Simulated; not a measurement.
# Bi2V2O8, r2SCAN: a self-consistent calculation at fixed positions

Program: an electronic-structure code (development build), plane waves with its own PAW datasets. The cell matches entry 9013436 of the Crystallography Open Database, at 1.017 times its volume per atom.

## Input

Lengths are in Å, energies in eV and positions fractional. Keys for the starting density, mixing and convergence are left out.

```yaml
crystal:
  lattice:
    - [-0.035152, 5.111974, 0.0]
    - [2.604029, 2.555987, 5.885264]
    - [2.604029, 2.555987, -5.885264]
  atoms:
    - { symbol: Bi, position: [0.25, 0.6363, 0.3637] }
    - { symbol: Bi, position: [0.75, 0.3637, 0.6363] }
    - { symbol: V, position: [0.25, 0.139, 0.861] }
    - { symbol: V, position: [0.75, 0.861, 0.139] }
    - { symbol: O, position: [0.3584, 0.3617, 0.9411] }
    - { symbol: O, position: [0.1416, 0.0589, 0.6383] }
    - { symbol: O, position: [0.6416, 0.6383, 0.0589] }
    - { symbol: O, position: [0.8584, 0.9411, 0.3617] }
    - { symbol: O, position: [0.1179, 0.7108, 0.8146] }
    - { symbol: O, position: [0.3821, 0.1854, 0.2892] }
    - { symbol: O, position: [0.8821, 0.2892, 0.1854] }
    - { symbol: O, position: [0.6179, 0.8146, 0.7108] }
kpoints:
  mp_grid: { grid: [5, 4, 4], shift: [0.5, 0.5, 0.5] }
magnetization:
  spin_polarized: false
scf:
  occupations: { method: cold, width: 0.062 }
  lower_state_search: "off"
hamiltonian:
  pseudopotentials: { kind: paw }
  xc: r2scan
basis:
  ecutwfc: 500
```

## Result

- Free energy: -35209.0309 eV per cell, -2934.0859 eV per atom (its zero depends on the PAW datasets)
- Energy extrapolated to zero smearing: -35209.0309 eV per cell
- Valence electrons: 104
- k-points at the start of the run: 26
- Spin: not polarised

Electrons near each atom are the smooth valence density's integral over a sphere (radii in Å: Bi 1.40, V 1.40, O 0.95). The spheres may overlap, only waves up to 11 Å⁻¹ are summed, and the values aren't ionic charges.

| Atom | Electrons |
|---|---|
| Bi 1 | 12.49 |
| Bi 2 | 12.49 |
| V 3 | 14.21 |
| V 4 | 14.21 |
| O 5 | 5.76 |
| O 6 | 5.76 |
| O 7 | 5.76 |
| O 8 | 5.76 |
| O 9 | 5.66 |
| O 10 | 5.66 |
| O 11 | 5.66 |
| O 12 | 5.66 |

Long-wave Fourier components of the smooth valence density, as its integral over the cell times exp(-iG·r), in electrons:

| h k l | d, Å | Re | Im |
|---|---|---|---|
| 0 1 -1 | 5.885 | -9.04 | 0.00 |
| 0 0 1 | 4.789 | 3.68 | 0.00 |
| 0 1 0 | 4.789 | 3.68 | 0.00 |
| 1 0 1 | 4.689 | 2.74 | 0.00 |
| 1 1 0 | 4.689 | -2.74 | 0.00 |
| 0 1 -2 | 3.141 | -7.30 | 0.00 |
| 0 2 -1 | 3.141 | -7.30 | 0.00 |
| 1 1 -1 | 3.116 | -31.7 | 0.00 |
| 1 -1 1 | 3.116 | 31.7 | 0.00 |
| 1 2 -1 | 3.112 | -10.8 | 0.00 |
| 1 -1 2 | 3.112 | 10.8 | 0.00 |
| 1 0 2 | 3.100 | 33.6 | 0.00 |
| 1 2 0 | 3.100 | -33.6 | 0.00 |
| 0 2 -2 | 2.943 | -15.6 | 0.00 |

This state isn't known to be the ground state.
